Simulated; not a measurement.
# PbF6BeO, PBE: a self-consistent calculation at fixed positions

Program: an electronic-structure code (development build), plane waves with its own PAW datasets. The cell is a crystal's, with a point defect. It was generated, and needn't be a real material.

## Input

Lengths are in Å, energies in eV and positions fractional. Keys for the starting density, mixing and convergence are left out.

```yaml
crystal:
  lattice:
    - [3.700558, 2.129795, 2.403496]
    - [-3.698023, 2.13448, 2.395426]
    - [0.005324, -4.250968, 2.387629]
  atoms:
    - { symbol: Pb, position: [0.522222, 0.514043, 0.503878] }
    - { symbol: F, position: [0.246617, 0.900876, 0.268408] }
    - { symbol: F, position: [0.249458, 0.249735, 0.917145] }
    - { symbol: F, position: [0.879531, 0.252817, 0.265513] }
    - { symbol: F, position: [0.74251, 0.086071, 0.722823] }
    - { symbol: F, position: [0.104771, 0.746913, 0.733996] }
    - { symbol: F, position: [0.755893, 0.745828, 0.11903] }
    - { symbol: Be, position: [0.021335, 0.023133, 0.983433] }
    - { symbol: O, position: [0.482425, 0.990467, 0.016028] }
kpoints:
  mp_grid: { grid: [4, 4, 4], shift: [0.5, 0.0, 0.5] }
magnetization:
  spin_polarized: false
scf:
  occupations: { method: fermi_dirac }
  lower_state_search: "off"
hamiltonian:
  pseudopotentials: { kind: paw }
  xc: pbe
basis:
  ecutwfc: 420
```

## Result

- Free energy: -17409.8921 eV per cell, -1934.4325 eV per atom (its zero depends on the PAW datasets)
- Energy extrapolated to zero smearing: -17409.8062 eV per cell
- Valence electrons: 64
- k-points at the start of the run: 32
- Spin: not polarised

Electrons near each atom are the smooth valence density's integral over a sphere (radii in Å: Pb 1.40, F 0.96, Be 1.31, O 0.95). The spheres may overlap, only waves up to 11 Å⁻¹ are summed, and the values aren't ionic charges.

| Atom | Electrons |
|---|---|
| Pb 1 | 11.58 |
| F 2 | 6.55 |
| F 3 | 6.65 |
| F 4 | 6.62 |
| F 5 | 6.59 |
| F 6 | 6.64 |
| F 7 | 6.55 |
| Be 8 | 3.35 |
| O 9 | 5.10 |

Long-wave Fourier components of the smooth valence density, as its integral over the cell times exp(-iG·r), in electrons:

| h k l | d, Å | Re | Im |
|---|---|---|---|
| 1 0 0 | 4.787 | -4.37 | 1.27 |
| 0 1 0 | 4.781 | 6.05 | 1.47 |
| 0 0 1 | 4.764 | 2.86 | -1.31 |
| 1 -1 0 | 3.699 | 1.96 | -1.33 |
| 0 1 -1 | 3.691 | 11.0 | -1.06 |
| 1 0 -1 | 3.687 | 1.05 | -3.14 |
| 1 1 0 | 3.136 | 5.80 | -1.72 |
| 1 0 1 | 3.134 | 6.05 | -2.53 |
| 0 1 1 | 3.128 | 12.2 | -1.34 |
| 1 -1 1 | 2.925 | -1.79 | -0.18 |
| 1 1 -1 | 2.921 | -3.59 | -0.05 |
| 1 -1 -1 | 2.918 | 0.17 | -0.40 |
| 1 1 1 | 2.396 | -32.4 | 0.75 |
| 2 0 0 | 2.394 | -8.08 | -1.09 |

This state isn't known to be the ground state.
